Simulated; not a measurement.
# CCl2H, ωPBEh: a self-consistent calculation at fixed positions

Program: an electronic-structure code (development build), plane waves with its own PAW datasets. The system is an isolated atom, molecule or cluster in a periodic box.

## Input

Lengths are in Å, energies in eV and positions fractional. Keys for the starting density, mixing and convergence are left out.

```yaml
crystal:
  lattice:
    - [12.165372, 0.0, 0.0]
    - [0.0, 11.62205, 0.0]
    - [0.0, 0.0, 10.541249]
  atoms:
    - { symbol: C, position: [0.468209091, 0.513006735, 0.439566874], spin: 1.0 }
    - { symbol: Cl, position: [0.390852957, 0.577559559, 0.568817551] }
    - { symbol: Cl, position: [0.609147043, 0.533694848, 0.461395865] }
    - { symbol: H, position: [0.448602395, 0.422440441, 0.431182449] }
kpoints:
  mp_grid: { grid: [1, 1, 1], shift: [0, 0, 0] }
magnetization:
  spin_polarized: true
scf:
  occupations: { method: fermi_dirac }
hamiltonian:
  pseudopotentials: { kind: paw }
  xc: wpbeh
basis:
  ecutwfc: 420
```

## Result

- Free energy: -2427.6654 eV per cell, -606.9164 eV per atom (its zero depends on the PAW datasets)
- Valence electrons: 19
- k-points at the start of the run: 1
- Spin: collinear
- Total spin moment of the cell: about 1.0 μB

Electrons near each atom are the smooth valence density's integral over a sphere (radii in Å: C 1.06, Cl 1.28, H 0.66). The spheres may overlap, only waves up to 11 Å⁻¹ are summed, and the values aren't ionic charges. The spin moments are the program's own, from other spheres that don't overlap.

| Atom | Electrons | Spin moment, μB |
|---|---|---|
| C 1 | 3.97 | 0.17 |
| Cl 2 | 6.27 | 0.05 |
| Cl 3 | 6.35 | 0.05 |
| H 4 | 0.87 | 0.01 |

Long-wave Fourier components of the smooth valence density, as its integral over the cell times exp(-iG·r), in electrons:

| h k l | d, Å | Re | Im |
|---|---|---|---|
| 1 0 0 | 12.165 | -15.0 | -1.05 |
| 0 1 0 | 11.622 | -17.1 | 4.48 |
| 0 0 1 | 10.541 | -16.8 | -0.58 |
| 1 1 0 | 8.403 | 14.6 | -2.71 |
| 1 -1 0 | 8.403 | 12.6 | 3.93 |
| 1 0 1 | 7.967 | 15.5 | 1.47 |
| 1 0 -1 | 7.967 | 11.0 | -0.08 |
| 0 1 1 | 7.808 | 14.2 | -3.12 |
| 0 1 -1 | 7.808 | 16.1 | -4.72 |
| 1 1 1 | 6.571 | -14.1 | 2.60 |
| 1 1 -1 | 6.571 | -11.6 | 2.55 |
| 1 -1 1 | 6.571 | -13.9 | -5.09 |
| 1 -1 -1 | 6.571 | -8.50 | -1.36 |
| 2 0 0 | 6.083 | 6.14 | 1.78 |

This state isn't known to be the ground state.
